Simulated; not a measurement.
# CoTe4SnRb2, r2SCAN +U: a self-consistent calculation at fixed positions

Program: an electronic-structure code (development build), plane waves with its own PAW datasets. The cell is a known structure type with other elements put in, then strained and with its atoms displaced. It was generated, and needn't be a real material.

## Input

Lengths are in Å, energies in eV and positions fractional. Keys for the starting density, mixing and convergence are left out.

```yaml
crystal:
  lattice:
    - [-4.218741, 4.349828, 3.946144]
    - [4.26547, -4.115209, 3.722147]
    - [4.347557, 4.244024, -3.666438]
  atoms:
    - { symbol: Co, position: [0.015507, 0.019663, 0.99555] }
    - { symbol: Te, position: [0.441742, 0.44559, 0.357133] }
    - { symbol: Te, position: [0.543277, 0.905964, 0.9791] }
    - { symbol: Te, position: [0.059594, 0.083267, 0.633698] }
    - { symbol: Te, position: [0.91269, 0.556351, 0.000412] }
    - { symbol: Sn, position: [0.504468, 0.485758, 0.011128] }
    - { symbol: Rb, position: [0.984794, 0.494241, 0.474175] }
    - { symbol: Rb, position: [0.523274, 0.001998, 0.492595] }
kpoints:
  mp_grid: { grid: [3, 3, 3], shift: [0.0, 0.0, 0.0] }
magnetization:
  spin_polarized: false
scf:
  occupations: { method: tetrahedron }
  lower_state_search: "off"
hamiltonian:
  pseudopotentials: { kind: paw }
  xc: r2scan
  hubbard:
    projectors: all-electron-ortho-atomic
    sites: [{ species: Co, l: d, u_eff: 5.5 }]
basis:
  ecutwfc: 500
```

## Result

- Free energy: -45705.0504 eV per cell, -5713.1313 eV per atom (its zero depends on the PAW datasets)
- Valence electrons: 113
- k-points at the start of the run: 14
- Spin: not polarised

Electrons near each atom are the smooth valence density's integral over a sphere (radii in Å: Co 1.39, Te 1.40, Sn 1.40, Rb 1.40). The spheres may overlap, only waves up to 11 Å⁻¹ are summed, and the values aren't ionic charges.

| Atom | Electrons |
|---|---|
| Co 1 | 15.88 |
| Te 2 | 14.15 |
| Te 3 | 14.05 |
| Te 4 | 14.09 |
| Te 5 | 14.07 |
| Sn 6 | 12.13 |
| Rb 7 | 7.48 |
| Rb 8 | 7.48 |

Eigenvalues of the Hubbard occupation matrices (for one spin):

- Co 1 3d: 0.06 0.86 0.98 0.99 0.99

Long-wave Fourier components of the smooth valence density, as its integral over the cell times exp(-iG·r), in electrons:

| h k l | d, Å | Re | Im |
|---|---|---|---|
| 0 0 1 | 6.168 | 22.9 | -0.56 |
| 1 -1 0 | 5.990 | 23.1 | 1.59 |
| 1 0 0 | 5.899 | 2.22 | 1.43 |
| 0 1 0 | 5.753 | 1.27 | -2.34 |
| 1 0 -1 | 5.690 | 2.24 | -3.89 |
| 0 1 -1 | 5.542 | 1.89 | -5.33 |
| 1 -1 -1 | 4.305 | 7.98 | -2.40 |
| 1 -1 1 | 4.289 | 3.05 | -3.56 |
| 1 1 -1 | 3.828 | -11.0 | -5.01 |
| 1 0 1 | 3.554 | 2.47 | 25.7 |
| 0 1 1 | 3.526 | 3.44 | 30.8 |
| 2 -1 0 | 3.471 | 7.95 | -28.3 |
| 2 -1 -1 | 3.431 | 7.10 | -30.8 |
| 1 0 -2 | 3.418 | 5.51 | 28.2 |

This state isn't known to be the ground state.
